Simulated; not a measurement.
# Li2CaF7Hf, r2SCAN: a self-consistent calculation at fixed positions

Program: an electronic-structure code (development build), plane waves with its own PAW datasets. The cell is a crystal's, with a point defect. It was generated, and needn't be a real material.

## Input

Lengths are in Å, energies in eV and positions fractional. Keys for the starting density, mixing and convergence are left out.

```yaml
crystal:
  lattice:
    - [0.100498, 5.140213, -0.050964]
    - [5.12481, 0.100498, 0.003112]
    - [2.609446, 2.672878, -5.317343]
  atoms:
    - { symbol: Li, position: [0.500821, 0.54775, 0.973599] }
    - { symbol: Ca, position: [0.967698, 0.011447, 0.992136] }
    - { symbol: F, position: [0.574873, 0.691538, 0.188226] }
    - { symbol: F, position: [0.285316, 0.678007, 0.840481] }
    - { symbol: F, position: [0.870464, 0.443966, 0.795457] }
    - { symbol: F, position: [0.936062, 0.559903, 0.388705] }
    - { symbol: F, position: [0.370666, 0.372054, 0.632157] }
    - { symbol: F, position: [0.639708, 0.032644, 0.36152] }
    - { symbol: F, position: [0.983555, 0.947894, 0.640398] }
    - { symbol: Hf, position: [0.23146, 0.708081, 0.546774] }
    - { symbol: Li, position: [0.728068, 0.19311, 0.561816] }
kpoints:
  mp_grid: { grid: [4, 4, 4], shift: [0.0, 0.5, 0.0] }
magnetization:
  spin_polarized: false
scf:
  occupations: { method: fermi_dirac }
  lower_state_search: "off"
hamiltonian:
  pseudopotentials: { kind: paw }
  xc: r2scan
basis:
  ecutwfc: 500
```

## Result

- Free energy: -23649.0805 eV per cell, -2149.9164 eV per atom (its zero depends on the PAW datasets)
- Energy extrapolated to zero smearing: -23649.0321 eV per cell
- Valence electrons: 91
- k-points at the start of the run: 32
- Spin: not polarised

Electrons near each atom are the smooth valence density's integral over a sphere (radii in Å: Li 1.40, Ca 1.40, F 0.96, Hf 1.40). The spheres may overlap, only waves up to 11 Å⁻¹ are summed, and the values aren't ionic charges.

| Atom | Electrons |
|---|---|
| Li 1 | 4.01 |
| Ca 2 | 8.53 |
| F 3 | 6.77 |
| F 4 | 6.84 |
| F 5 | 6.86 |
| F 6 | 6.73 |
| F 7 | 6.92 |
| F 8 | 6.75 |
| F 9 | 6.91 |
| Hf 10 | 25.03 |
| Li 11 | 3.69 |

Long-wave Fourier components of the smooth valence density, as its integral over the cell times exp(-iG·r), in electrons:

| h k l | d, Å | Re | Im |
|---|---|---|---|
| 0 0 1 | 5.293 | -23.1 | 14.1 |
| 1 0 1 | 4.658 | 15.2 | 26.1 |
| 0 1 0 | 4.614 | -8.70 | 26.5 |
| 0 1 1 | 4.607 | 5.36 | -18.8 |
| 1 0 0 | 4.585 | 8.13 | -12.5 |
| 1 1 1 | 3.700 | -11.4 | 0.30 |
| 1 -1 0 | 3.558 | -15.5 | 8.74 |
| 1 1 2 | 3.051 | 25.6 | -5.45 |
| 1 1 0 | 3.014 | 24.3 | 10.7 |
| 1 -1 1 | 2.974 | 24.4 | 0.14 |
| 1 0 2 | 2.936 | -6.87 | -11.2 |
| 1 -1 -1 | 2.932 | 18.7 | 6.41 |
| 0 1 -1 | 2.908 | 3.54 | -3.34 |
| 0 1 2 | 2.903 | 9.76 | 6.34 |

This state isn't known to be the ground state.
